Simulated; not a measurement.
# InNSi3, PBE: a self-consistent calculation at fixed positions

Program: an electronic-structure code (development build), plane waves with its own PAW datasets. The cell is a known structure type with other elements put in, then strained and with its atoms displaced. It was generated, and needn't be a real material.

## Input

Lengths are in Å, energies in eV and positions fractional. Keys for the starting density, mixing and convergence are left out.

```yaml
crystal:
  lattice:
    - [4.278271, 0.012613, 0.054603]
    - [0.012613, 4.272225, -0.065803]
    - [0.054603, -0.065803, 4.321498]
  atoms:
    - { symbol: In, position: [0.017163, 0.988685, 0.978429] }
    - { symbol: "N", position: [0.463726, 0.498665, 0.506223] }
    - { symbol: Si, position: [0.501561, 0.475507, 0.019808] }
    - { symbol: Si, position: [0.957634, 0.493903, 0.510656] }
    - { symbol: Si, position: [0.481317, 0.987772, 0.515735] }
kpoints:
  mp_grid: { grid: [4, 4, 4], shift: [0.5, 0.5, 0.5] }
magnetization:
  spin_polarized: false
scf:
  occupations: { method: methfessel_paxton, width: 0.2302 }
  lower_state_search: "off"
hamiltonian:
  pseudopotentials: { kind: paw }
  xc: pbe
basis:
  ecutwfc: 420
```

## Result

- Free energy: -7885.5821 eV per cell, -1577.1164 eV per atom (its zero depends on the PAW datasets)
- Energy extrapolated to zero smearing: -7885.5830 eV per cell
- Valence electrons: 30
- k-points at the start of the run: 32
- Spin: not polarised

Electrons near each atom are the smooth valence density's integral over a sphere (radii in Å: In 1.40, N 1.02, Si 1.40). The spheres may overlap, only waves up to 11 Å⁻¹ are summed, and the values aren't ionic charges.

| Atom | Electrons |
|---|---|
| In 1 | 11.46 |
| N 2 | 4.92 |
| Si 3 | 3.16 |
| Si 4 | 3.20 |
| Si 5 | 3.21 |

Long-wave Fourier components of the smooth valence density, as its integral over the cell times exp(-iG·r), in electrons:

| h k l | d, Å | Re | Im |
|---|---|---|---|
| 0 0 1 | 4.319 | 3.34 | 1.58 |
| 1 0 0 | 4.277 | 3.43 | -1.65 |
| 0 1 0 | 4.271 | 3.43 | 0.41 |
| 0 1 -1 | 3.084 | 10.1 | -0.71 |
| 1 0 1 | 3.079 | 10.0 | 0.81 |
| 1 1 0 | 3.032 | 9.92 | 0.15 |
| 1 -1 0 | 3.012 | 9.73 | -1.06 |
| 1 0 -1 | 3.001 | 9.59 | -1.16 |
| 0 1 1 | 2.991 | 9.71 | 1.41 |
| 1 -1 1 | 2.518 | 4.95 | -0.91 |
| 1 1 -1 | 2.486 | 4.70 | -1.42 |
| 1 1 1 | 2.477 | 4.73 | 0.20 |
| 1 -1 -1 | 2.426 | 4.22 | -2.45 |
| 0 0 2 | 2.159 | 7.88 | 1.12 |

This state isn't known to be the ground state.
